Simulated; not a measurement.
# Fe4O4Cl4, r2SCAN: a self-consistent calculation at fixed positions

Program: an electronic-structure code (development build), plane waves with its own PAW datasets. The cell matches entry 9009191 of the Crystallography Open Database, at 0.964 times its volume per atom.

## Input

Lengths are in Å, energies in eV and positions fractional. Keys for the starting density, mixing and convergence are left out.

```yaml
crystal:
  lattice:
    - [3.70410602, 3.2596133, 0.0]
    - [3.70410602, -3.2596133, 0.0]
    - [0.0, 0.0, 7.55637628]
  atoms:
    - { symbol: Fe, position: [0.25, 0.75, 0.097], spin: 4.0 }
    - { symbol: Fe, position: [0.75, 0.25, 0.097], spin: 4.0 }
    - { symbol: Fe, position: [0.25, 0.25, 0.903], spin: 4.0 }
    - { symbol: Fe, position: [0.75, 0.75, 0.903], spin: 4.0 }
    - { symbol: O, position: [0.0, 0.0, 0.917], spin: 0.0 }
    - { symbol: O, position: [0.5, 0.5, 0.917], spin: 0.0 }
    - { symbol: O, position: [0.0, 0.5, 0.083], spin: 0.0 }
    - { symbol: O, position: [0.5, 0.0, 0.083], spin: 0.0 }
    - { symbol: Cl, position: [0.0, 0.0, 0.305], spin: 0.0 }
    - { symbol: Cl, position: [0.5, 0.5, 0.305], spin: 0.0 }
    - { symbol: Cl, position: [0.0, 0.5, 0.695], spin: 0.0 }
    - { symbol: Cl, position: [0.5, 0.0, 0.695], spin: 0.0 }
kpoints:
  mp_grid: { grid: [4, 4, 3], shift: [0.0, 0.0, 0.0] }
magnetization:
  spin_polarized: true
scf:
  occupations: { method: fermi_dirac }
hamiltonian:
  pseudopotentials: { kind: paw }
  xc: r2scan
basis:
  ecutwfc: 500
```

## Result

- Free energy: -24556.3798 eV per cell, -2046.3650 eV per atom (its zero depends on the PAW datasets)
- Energy extrapolated to zero smearing: -24556.3759 eV per cell
- Valence electrons: 116
- k-points at the start of the run: 26 (the crystal's symmetry wasn't imposed)
- Spin: collinear
- Total spin moment of the cell: about 0.0 μB

Electrons near each atom are the smooth valence density's integral over a sphere (radii in Å: Fe 1.40, O 0.95, Cl 1.28). The spheres may overlap, only waves up to 11 Å⁻¹ are summed, and the values aren't ionic charges. The spin moments are the program's own, from other spheres that don't overlap.

| Atom | Electrons | Spin moment, μB |
|---|---|---|
| Fe 1 | 16.21 | 3.58 |
| Fe 2 | 16.21 | -3.58 |
| Fe 3 | 16.21 | -3.58 |
| Fe 4 | 16.21 | 3.58 |
| O 5 | 5.82 | 0.00 |
| O 6 | 5.82 | 0.00 |
| O 7 | 5.82 | 0.00 |
| O 8 | 5.82 | 0.00 |
| Cl 9 | 6.33 | 0.00 |
| Cl 10 | 6.33 | 0.00 |
| Cl 11 | 6.33 | 0.00 |
| Cl 12 | 6.33 | 0.00 |

Long-wave Fourier components of the smooth valence density, as its integral over the cell times exp(-iG·r), in electrons:

| h k l | d, Å | Re | Im |
|---|---|---|---|
| 0 0 1 | 7.556 | 60.0 | 0.00 |
| 0 0 2 | 3.778 | 13.1 | 0.00 |
| 1 1 1 | 3.326 | 0.00 | -32.4 |
| 1 1 -1 | 3.326 | 0.00 | 32.4 |
| 1 -1 1 | 2.993 | 0.00 | 21.2 |
| 1 -1 -1 | 2.993 | 0.00 | -21.2 |
| 1 1 2 | 2.645 | 0.00 | -17.9 |
| 1 1 -2 | 2.645 | 0.00 | 17.9 |
| 0 0 3 | 2.519 | -1.36 | 0.00 |
| 1 -1 2 | 2.468 | 0.00 | 56.9 |
| 1 -1 -2 | 2.468 | 0.00 | -56.9 |
| 2 0 0 | 2.447 | -14.2 | 0.00 |
| 0 2 0 | 2.447 | -14.2 | 0.00 |
| 2 0 1 | 2.328 | -21.3 | 0.00 |

This state isn't known to be the ground state.
